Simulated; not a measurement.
# Gd3Au3In3, PBE: a self-consistent calculation at fixed positions

Program: an electronic-structure code (development build), plane waves with its own PAW datasets. The cell is strained, with displaced atoms. It was generated, and needn't be a real material.

## Input

Lengths are in Å, energies in eV and positions fractional. Keys for the starting density, mixing and convergence are left out.

```yaml
crystal:
  lattice:
    - [3.895655, 6.747225, -0.001695]
    - [-3.896009, 6.74743, -0.000893]
    - [-0.000415, -0.000772, 4.025279]
  atoms:
    - { symbol: Gd, position: [0.601387, 0.381061, 0.962754] }
    - { symbol: Gd, position: [0.39301, 0.990212, 0.085716] }
    - { symbol: Gd, position: [0.990042, 0.631496, 0.959008] }
    - { symbol: Au, position: [0.997553, 0.996007, 0.07114] }
    - { symbol: In, position: [0.24637, 0.745952, 0.505311] }
    - { symbol: In, position: [0.768885, 0.973112, 0.485175] }
    - { symbol: In, position: [0.005727, 0.262648, 0.508682] }
    - { symbol: Au, position: [0.348942, 0.369087, 0.422185] }
    - { symbol: Au, position: [0.675618, 0.651321, 0.514688] }
kpoints:
  mp_grid: { grid: [3, 3, 5], shift: [0.0, 0.0, 0.0] }
magnetization:
  spin_polarized: false
scf:
  occupations: { method: fermi_dirac }
  lower_state_search: "off"
hamiltonian:
  pseudopotentials: { kind: paw }
  xc: pbe
basis:
  ecutwfc: 420
```

## Result

- Free energy: -84222.1639 eV per cell, -9358.0182 eV per atom (its zero depends on the PAW datasets)
- Energy extrapolated to zero smearing: -84220.8545 eV per cell
- Valence electrons: 150
- k-points at the start of the run: 23
- Spin: not polarised

Electrons near each atom are the smooth valence density's integral over a sphere (radii in Å: Gd 1.40, Au 1.40, In 1.40). The spheres may overlap, only waves up to 11 Å⁻¹ are summed, and the values aren't ionic charges.

| Atom | Electrons |
|---|---|
| Gd 1 | 15.89 |
| Gd 2 | 15.84 |
| Gd 3 | 15.91 |
| Au 4 | 18.11 |
| In 5 | 11.66 |
| In 6 | 11.65 |
| In 7 | 11.52 |
| Au 8 | 17.96 |
| Au 9 | 17.90 |

Long-wave Fourier components of the smooth valence density, as its integral over the cell times exp(-iG·r), in electrons:

| h k l | d, Å | Re | Im |
|---|---|---|---|
| 0 1 0 | 6.748 | -0.94 | 5.65 |
| 1 0 0 | 6.747 | 3.20 | 1.70 |
| 1 1 0 | 6.747 | 7.85 | 5.03 |
| 0 0 1 | 4.025 | -5.95 | -12.1 |
| 1 -1 0 | 3.896 | 19.1 | -12.2 |
| 1 2 0 | 3.896 | 11.0 | -16.0 |
| 2 1 0 | 3.896 | 12.6 | 4.24 |
| 1 0 -1 | 3.458 | 19.6 | -3.73 |
| 1 1 -1 | 3.457 | 6.66 | 2.36 |
| 0 1 -1 | 3.457 | 18.9 | 11.0 |
| 0 1 1 | 3.457 | 8.77 | -15.2 |
| 1 0 1 | 3.456 | -1.42 | 2.85 |
| 1 1 1 | 3.456 | 11.0 | 2.95 |
| 0 2 0 | 3.374 | 10.3 | 6.40 |

This state isn't known to be the ground state.
